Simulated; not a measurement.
# YbSn3, PBE: a self-consistent calculation at fixed positions

Program: an electronic-structure code (development build), plane waves with its own PAW datasets. The cell is disordered. It was generated, and needn't be a real material.

## Input

Lengths are in Å, energies in eV and positions fractional. Keys for the starting density, mixing and convergence are left out.

```yaml
crystal:
  lattice:
    - [5.176458, -0.34883, -1.060317]
    - [0.217823, 4.63602, -0.296053]
    - [0.089425, 0.630565, 4.868202]
  atoms:
    - { symbol: Yb, position: [0.045095, 0.754754, 0.91296] }
    - { symbol: Sn, position: [0.574871, 0.125341, 0.070143] }
    - { symbol: Sn, position: [0.548216, 0.599409, 0.439809] }
    - { symbol: Sn, position: [0.061465, 0.279309, 0.438246] }
kpoints:
  mp_grid: { grid: [4, 4, 4], shift: [0.5, 0.0, 0.0] }
magnetization:
  spin_polarized: false
scf:
  occupations: { method: fermi_dirac, width: 0.0677 }
  lower_state_search: "off"
hamiltonian:
  pseudopotentials: { kind: paw }
  xc: pbe
basis:
  ecutwfc: 420
```

## Result

- Free energy: -31868.6200 eV per cell, -7967.1550 eV per atom (its zero depends on the PAW datasets)
- Energy extrapolated to zero smearing: -31868.5984 eV per cell
- Valence electrons: 66
- k-points at the start of the run: 32
- Spin: not polarised

Electrons near each atom are the smooth valence density's integral over a sphere (radii in Å: Yb 1.40, Sn 1.40). The spheres may overlap, only waves up to 11 Å⁻¹ are summed, and the values aren't ionic charges.

| Atom | Electrons |
|---|---|
| Yb 1 | 21.98 |
| Sn 2 | 12.22 |
| Sn 3 | 12.23 |
| Sn 4 | 12.25 |

Long-wave Fourier components of the smooth valence density, as its integral over the cell times exp(-iG·r), in electrons:

| h k l | d, Å | Re | Im |
|---|---|---|---|
| 1 0 0 | 5.200 | 9.33 | -1.49 |
| 0 0 1 | 4.811 | 6.71 | -2.43 |
| 0 1 0 | 4.640 | -2.50 | 7.88 |
| 1 0 -1 | 3.920 | 3.36 | -12.8 |
| 1 1 0 | 3.471 | 3.18 | 10.5 |
| 0 1 1 | 3.455 | 1.34 | 13.5 |
| 1 -1 0 | 3.453 | -2.61 | -8.17 |
| 1 0 1 | 3.239 | 11.1 | 11.9 |
| 0 1 -1 | 3.236 | 26.8 | 11.3 |
| 1 -1 -1 | 3.070 | -30.9 | -23.7 |
| 1 1 -1 | 2.924 | 11.2 | 28.6 |
| 1 1 1 | 2.717 | -7.53 | 33.5 |
| 2 0 0 | 2.600 | 27.8 | -22.8 |
| 1 -1 1 | 2.599 | -6.77 | -24.9 |

This state isn't known to be the ground state.
